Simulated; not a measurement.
# Hg4Na4F6, a composed functional: a self-consistent calculation at fixed positions

Program: an electronic-structure code (development build), plane waves with its own PAW datasets. The cell is a known structure type with other elements put in, then strained and with its atoms displaced. It was generated, and needn't be a real material.

## Input

Lengths are in Å, energies in eV and positions fractional. Keys for the starting density, mixing and convergence are left out.

```yaml
crystal:
  lattice:
    - [6.346992, 0.03833, -0.013729]
    - [0.039199, 6.64747, 0.068449]
    - [-2.981734, 0.042092, 5.699777]
  atoms:
    - { symbol: Hg, position: [0.358939, 0.133309, 0.073686] }
    - { symbol: Hg, position: [0.646123, 0.621862, 0.414654] }
    - { symbol: Hg, position: [0.650518, 0.881287, 0.921215] }
    - { symbol: Hg, position: [0.330993, 0.364048, 0.577498] }
    - { symbol: Na, position: [0.135762, 0.828644, 0.409174] }
    - { symbol: Na, position: [0.842193, 0.322558, 0.092493] }
    - { symbol: Na, position: [0.872155, 0.140457, 0.577086] }
    - { symbol: Na, position: [0.143424, 0.664406, 0.894938] }
    - { symbol: F, position: [0.376612, 0.447018, 0.262639] }
    - { symbol: F, position: [0.617008, 0.897284, 0.234543] }
    - { symbol: F, position: [0.551382, 0.55473, 0.685987] }
    - { symbol: F, position: [0.393213, 0.082938, 0.772215] }
    - { symbol: F, position: [0.00857, 0.974787, 0.986333] }
    - { symbol: F, position: [0.989661, 0.540266, 0.5186] }
kpoints:
  mp_grid: { grid: [3, 3, 3], shift: [0.5, 0.5, 0.0] }
magnetization:
  spin_polarized: false
scf:
  occupations: { method: fermi_dirac }
  lower_state_search: "off"
hamiltonian:
  pseudopotentials: { kind: paw }
  xc: { exchange: { pbe: 0.41, b88: 0.59 }, correlation: lyp }
basis:
  ecutwfc: 420
```

## Result

- Free energy: -66102.8241 eV per cell, -4721.6303 eV per atom (its zero depends on the PAW datasets)
- Energy extrapolated to zero smearing: -66102.7933 eV per cell
- Valence electrons: 158
- k-points at the start of the run: 14
- Spin: not polarised

Electrons near each atom are the smooth valence density's integral over a sphere (radii in Å: Hg 1.40, Na 1.40, F 0.96). The spheres may overlap, only waves up to 11 Å⁻¹ are summed, and the values aren't ionic charges.

| Atom | Electrons |
|---|---|
| Hg 1 | 18.78 |
| Hg 2 | 19.03 |
| Hg 3 | 18.90 |
| Hg 4 | 19.17 |
| Na 5 | 8.23 |
| Na 6 | 8.20 |
| Na 7 | 8.22 |
| Na 8 | 8.26 |
| F 9 | 6.79 |
| F 10 | 6.79 |
| F 11 | 6.90 |
| F 12 | 6.84 |
| F 13 | 6.70 |
| F 14 | 6.75 |

Long-wave Fourier components of the smooth valence density, as its integral over the cell times exp(-iG·r), in electrons:

| h k l | d, Å | Re | Im |
|---|---|---|---|
| 0 1 0 | 6.646 | 0.46 | 1.76 |
| 0 0 1 | 5.692 | -1.72 | 0.39 |
| 1 0 0 | 5.617 | -27.5 | -2.76 |
| 1 0 -1 | 5.469 | -7.16 | -0.76 |
| 0 1 1 | 4.369 | 43.5 | 0.08 |
| 1 1 0 | 4.333 | -22.0 | 6.35 |
| 0 1 -1 | 4.279 | 39.5 | -4.27 |
| 1 -1 0 | 4.248 | 25.5 | 1.18 |
| 1 -1 -1 | 4.224 | -14.6 | -0.11 |
| 1 1 -1 | 4.222 | -6.96 | 3.44 |
| 0 2 0 | 3.323 | 9.25 | -2.29 |
| 1 0 1 | 3.303 | 2.21 | 2.41 |
| 1 0 -2 | 3.213 | 30.6 | 0.35 |
| 2 0 -1 | 3.172 | 0.63 | -3.47 |

This state isn't known to be the ground state.
